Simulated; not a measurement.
# In3Er, a composed functional: a self-consistent calculation at fixed positions

Program: an electronic-structure code (development build), plane waves with its own PAW datasets. The cell matches entry 1525489 of the Crystallography Open Database, at 1.030 times its volume per atom.

## Input

Lengths are in Å, energies in eV and positions fractional. Keys for the starting density, mixing and convergence are left out.

```yaml
crystal:
  lattice:
    - [4.5986545, 0.0, 0.0]
    - [0.0, 4.5986545, 0.0]
    - [0.0, 0.0, 4.5986545]
  atoms:
    - { symbol: In, position: [0.0, 0.5, 0.5], spin: 0.0 }
    - { symbol: In, position: [0.5, 0.0, 0.5], spin: 0.0 }
    - { symbol: In, position: [0.5, 0.5, 0.0], spin: 0.0 }
    - { symbol: Er, position: [0.0, 0.0, 0.0], spin: 2.1 }
  symmetry: { detect: false, time_reversal: true }
kpoints:
  mp_grid: { grid: [2, 2, 2], shift: [0, 0, 0] }
magnetization:
  spin_polarized: true
scf:
  occupations: { method: fermi_dirac }
hamiltonian:
  pseudopotentials: { kind: paw }
  xc:
    exchange: pbe
    correlation: pbe
    exx: { coeff: 0.246, omega: 0.129 }
basis:
  ecutwfc: 420
```

## Result

The hybrid ran on the mesh above. Its free energy and density were then corrected to a 4×4×4 mesh, by adding the change that a PBE run showed between the two meshes.

- Free energy: -28894.2834 eV per cell, -7223.5709 eV per atom (its zero depends on the PAW datasets)
- Valence electrons: 61
- k-points at the start of the run: 8
- Spin: collinear
- Total spin moment of the cell: about 2.9 μB

Electrons near each atom are the smooth valence density's integral over a sphere (radii in Å: In 1.40, Er 1.40). The spheres may overlap, only waves up to 11 Å⁻¹ are summed, and the values aren't ionic charges. The spin moments are the program's own, from other spheres that don't overlap.

| Atom | Electrons | Spin moment, μB |
|---|---|---|
| In 1 | 11.49 | -0.01 |
| In 2 | 11.47 | 0.06 |
| In 3 | 11.49 | -0.01 |
| Er 4 | 19.78 | 3.10 |

Long-wave Fourier components of the smooth valence density, as its integral over the cell times exp(-iG·r), in electrons:

| h k l | d, Å | Re | Im |
|---|---|---|---|
| 0 0 1 | 4.599 | 7.80 | 0.00 |
| 0 1 0 | 4.599 | 7.74 | 0.00 |
| 1 0 0 | 4.599 | 7.80 | 0.00 |
| 0 1 1 | 3.252 | 6.88 | 0.00 |
| 0 1 -1 | 3.252 | 6.88 | 0.00 |
| 1 0 1 | 3.252 | 6.88 | 0.00 |
| 1 0 -1 | 3.252 | 6.88 | 0.00 |
| 1 1 0 | 3.252 | 6.88 | 0.00 |
| 1 -1 0 | 3.252 | 6.88 | 0.00 |
| 1 1 1 | 2.655 | 33.2 | 0.00 |
| 1 1 -1 | 2.655 | 33.2 | 0.00 |
| 1 -1 1 | 2.655 | 33.2 | 0.00 |
| 1 -1 -1 | 2.655 | 33.2 | 0.00 |
| 0 0 2 | 2.299 | 28.7 | 0.00 |

This state isn't known to be the ground state. An open f shell has many self-consistent states, and a run often ends in a higher one.
